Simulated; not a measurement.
# RbAgTe2, r2SCAN: a self-consistent calculation at fixed positions

Program: an electronic-structure code (development build), plane waves with its own PAW datasets. The cell is a known structure type with other elements put in, at an estimated volume. It was generated, and needn't be a real material.

## Input

Lengths are in Å, energies in eV and positions fractional. Keys for the starting density, mixing and convergence are left out.

```yaml
crystal:
  lattice:
    - [4.406002, 0.0, 0.0]
    - [-2.203001, 3.815712, 0.0]
    - [-2.203001, 1.271901, 7.159754]
  atoms:
    - { symbol: Rb, position: [0.5, 0.5, 0.5] }
    - { symbol: Ag, position: [0.0, 0.0, 0.0] }
    - { symbol: Te, position: [0.25, 0.75, 0.75] }
    - { symbol: Te, position: [0.75, 0.25, 0.25] }
kpoints:
  mp_grid: { grid: [5, 5, 3], shift: [0.5, 0.5, 0.0] }
magnetization:
  spin_polarized: false
scf:
  occupations: { method: fermi_dirac }
  lower_state_search: "off"
hamiltonian:
  pseudopotentials: { kind: paw }
  xc: r2scan
basis:
  ecutwfc: 500
```

## Result

- Free energy: -24871.1721 eV per cell, -6217.7930 eV per atom (its zero depends on the PAW datasets)
- Energy extrapolated to zero smearing: -24871.0809 eV per cell
- Valence electrons: 60
- k-points at the start of the run: 24
- Spin: not polarised

Electrons near each atom are the smooth valence density's integral over a sphere (radii in Å: Rb 1.40, Ag 1.40, Te 1.40). The spheres may overlap, only waves up to 11 Å⁻¹ are summed, and the values aren't ionic charges.

| Atom | Electrons |
|---|---|
| Rb 1 | 7.63 |
| Ag 2 | 17.81 |
| Te 3 | 14.08 |
| Te 4 | 14.08 |

Long-wave Fourier components of the smooth valence density, as its integral over the cell times exp(-iG·r), in electrons:

| h k l | d, Å | Re | Im |
|---|---|---|---|
| 0 0 1 | 7.160 | 9.92 | 0.00 |
| 0 1 0 | 3.757 | 9.15 | 0.00 |
| 1 0 0 | 3.757 | 9.15 | 0.00 |
| 1 -1 -1 | 3.757 | 9.15 | 0.00 |
| 0 1 1 | 3.595 | -2.43 | 0.00 |
| 1 0 -1 | 3.595 | -2.43 | 0.00 |
| 1 -1 0 | 3.595 | -2.43 | 0.00 |
| 0 0 2 | 3.580 | -2.40 | 0.00 |
| 0 1 -1 | 3.110 | 36.6 | 0.00 |
| 1 0 1 | 3.110 | 36.6 | 0.00 |
| 1 -1 -2 | 3.110 | 36.6 | 0.00 |
| 1 0 -2 | 2.853 | 8.30 | 0.00 |
| 0 1 2 | 2.853 | 8.30 | 0.00 |
| 1 -1 1 | 2.853 | 8.30 | 0.00 |

This state isn't known to be the ground state.
